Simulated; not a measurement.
# CaMgC2O6, PBE: a self-consistent calculation at fixed positions

Program: an electronic-structure code (development build), plane waves with its own PAW datasets. The cell matches entry 1200014 of the Crystallography Open Database, at 0.999 times its volume per atom.

## Input

Lengths are in Å, energies in eV and positions fractional. Keys for the starting density, mixing and convergence are left out.

```yaml
crystal:
  lattice:
    - [2.405429, 4.166322, 0.0]
    - [-2.405429, 4.166322, 0.0]
    - [-2.405429, 1.388771, 5.338734]
  atoms:
    - { symbol: Ca, position: [0.0, 0.0, 0.0] }
    - { symbol: Mg, position: [0.5, 0.0, 0.5] }
    - { symbol: C, position: [0.2429, 0.5142, 0.7287] }
    - { symbol: C, position: [0.7571, 0.4858, 0.2713] }
    - { symbol: O, position: [0.4924, 0.2294, 0.7317] }
    - { symbol: O, position: [0.2782, 0.7607, 0.7317] }
    - { symbol: O, position: [0.9611, 0.5465, 0.7317] }
    - { symbol: O, position: [0.5076, 0.7706, 0.2683] }
    - { symbol: O, position: [0.7218, 0.2393, 0.2683] }
    - { symbol: O, position: [0.0389, 0.4535, 0.2683] }
kpoints:
  mp_grid: { grid: [5, 5, 4], shift: [0.0, 0.5, 0.0] }
magnetization:
  spin_polarized: false
scf:
  occupations: { method: methfessel_paxton, width: 0.1207 }
  lower_state_search: "off"
hamiltonian:
  pseudopotentials: { kind: paw }
  xc: pbe
basis:
  ecutwfc: 420
```

## Result

- Free energy: -7653.8974 eV per cell, -765.3897 eV per atom (its zero depends on the PAW datasets)
- Energy extrapolated to zero smearing: -7653.8974 eV per cell
- Valence electrons: 64
- k-points at the start of the run: 51
- Spin: not polarised

Electrons near each atom are the smooth valence density's integral over a sphere (radii in Å: Ca 1.40, Mg 1.40, C 1.06, O 0.95). The spheres may overlap, only waves up to 11 Å⁻¹ are summed, and the values aren't ionic charges.

| Atom | Electrons |
|---|---|
| Ca 1 | 8.52 |
| Mg 2 | 9.53 |
| C 3 | 5.97 |
| C 4 | 5.97 |
| O 5 | 6.00 |
| O 6 | 6.00 |
| O 7 | 6.00 |
| O 8 | 6.00 |
| O 9 | 6.00 |
| O 10 | 6.00 |

Long-wave Fourier components of the smooth valence density, as its integral over the cell times exp(-iG·r), in electrons:

| h k l | d, Å | Re | Im |
|---|---|---|---|
| 0 0 1 | 5.339 | -5.35 | 0.00 |
| 1 1 0 | 4.032 | -2.90 | 0.00 |
| 0 1 1 | 4.032 | -2.90 | 0.00 |
| 1 0 0 | 4.032 | -2.90 | 0.00 |
| 0 1 0 | 3.696 | 1.81 | 0.00 |
| 1 0 -1 | 3.696 | 1.81 | 0.00 |
| 1 1 1 | 3.696 | 1.81 | 0.00 |
| 0 1 2 | 2.887 | 23.2 | 0.00 |
| 1 0 1 | 2.887 | 23.2 | 0.00 |
| 1 1 -1 | 2.887 | 23.2 | 0.00 |
| 0 0 2 | 2.669 | -15.9 | 0.00 |
| 0 1 -1 | 2.539 | 1.98 | 0.00 |
| 1 0 -2 | 2.539 | 1.98 | 0.00 |
| 1 1 2 | 2.539 | 1.98 | 0.00 |

This state isn't known to be the ground state.
